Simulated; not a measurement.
# Ge2Rb2C6, LDA: a self-consistent calculation at fixed positions

Program: an electronic-structure code (development build), plane waves with its own PAW datasets. The cell is disordered. It was generated, and needn't be a real material.

## Input

Lengths are in Å, energies in eV and positions fractional. Keys for the starting density, mixing and convergence are left out.

```yaml
crystal:
  lattice:
    - [5.453985, -0.549174, -0.526534]
    - [-0.217641, 5.140804, 0.288295]
    - [0.029996, -0.253601, 7.065469]
  atoms:
    - { symbol: Ge, position: [0.601588, 0.158133, 0.414562] }
    - { symbol: Ge, position: [0.803805, 0.46474, 0.853254] }
    - { symbol: Rb, position: [0.229379, 0.701274, 0.180609] }
    - { symbol: Rb, position: [0.129618, 0.015792, 0.665335] }
    - { symbol: C, position: [0.901284, 0.485056, 0.539131] }
    - { symbol: C, position: [0.761255, 0.967457, 0.166776] }
    - { symbol: C, position: [0.644619, 0.860709, 0.819816] }
    - { symbol: C, position: [0.638778, 0.726408, 0.499746] }
    - { symbol: C, position: [0.52715, 0.135079, 0.978559] }
    - { symbol: C, position: [0.379204, 0.550653, 0.76182] }
kpoints:
  mp_grid: { grid: [4, 4, 3], shift: [0.5, 0.0, 0.0] }
magnetization:
  spin_polarized: false
scf:
  occupations: { method: fermi_dirac, width: 0.0252 }
  lower_state_search: "off"
hamiltonian:
  pseudopotentials: { kind: paw }
  xc: lda
basis:
  ecutwfc: 420
```

## Result

- Free energy: -16205.6361 eV per cell, -1620.5636 eV per atom (its zero depends on the PAW datasets)
- Energy extrapolated to zero smearing: -16205.6290 eV per cell
- Valence electrons: 70
- k-points at the start of the run: 24
- Spin: not polarised

Electrons near each atom are the smooth valence density's integral over a sphere (radii in Å: Ge 1.40, Rb 1.40, C 1.06). The spheres may overlap, only waves up to 11 Å⁻¹ are summed, and the values aren't ionic charges.

| Atom | Electrons |
|---|---|
| Ge 1 | 12.66 |
| Ge 2 | 12.66 |
| Rb 3 | 7.47 |
| Rb 4 | 7.50 |
| C 5 | 3.24 |
| C 6 | 3.14 |
| C 7 | 3.21 |
| C 8 | 3.15 |
| C 9 | 3.20 |
| C 10 | 3.10 |

Long-wave Fourier components of the smooth valence density, as its integral over the cell times exp(-iG·r), in electrons:

| h k l | d, Å | Re | Im |
|---|---|---|---|
| 0 0 1 | 7.043 | -3.91 | 8.46 |
| 1 0 0 | 5.427 | -7.11 | 15.7 |
| 0 1 0 | 5.098 | 0.05 | -2.36 |
| 1 0 -1 | 4.489 | 8.69 | -7.56 |
| 0 1 1 | 4.144 | -7.55 | -3.66 |
| 1 0 1 | 4.131 | -0.36 | 5.80 |
| 0 1 -1 | 4.115 | -8.72 | 15.0 |
| 1 -1 0 | 4.019 | -17.0 | -9.53 |
| 1 -1 -1 | 3.599 | -7.29 | -8.22 |
| 0 0 2 | 3.521 | -1.57 | 10.6 |
| 1 1 0 | 3.472 | 1.14 | 0.73 |
| 1 -1 1 | 3.391 | 6.65 | 8.66 |
| 1 1 -1 | 3.178 | -18.4 | -2.44 |
| 1 0 -2 | 3.077 | 12.6 | 16.8 |

This state isn't known to be the ground state.
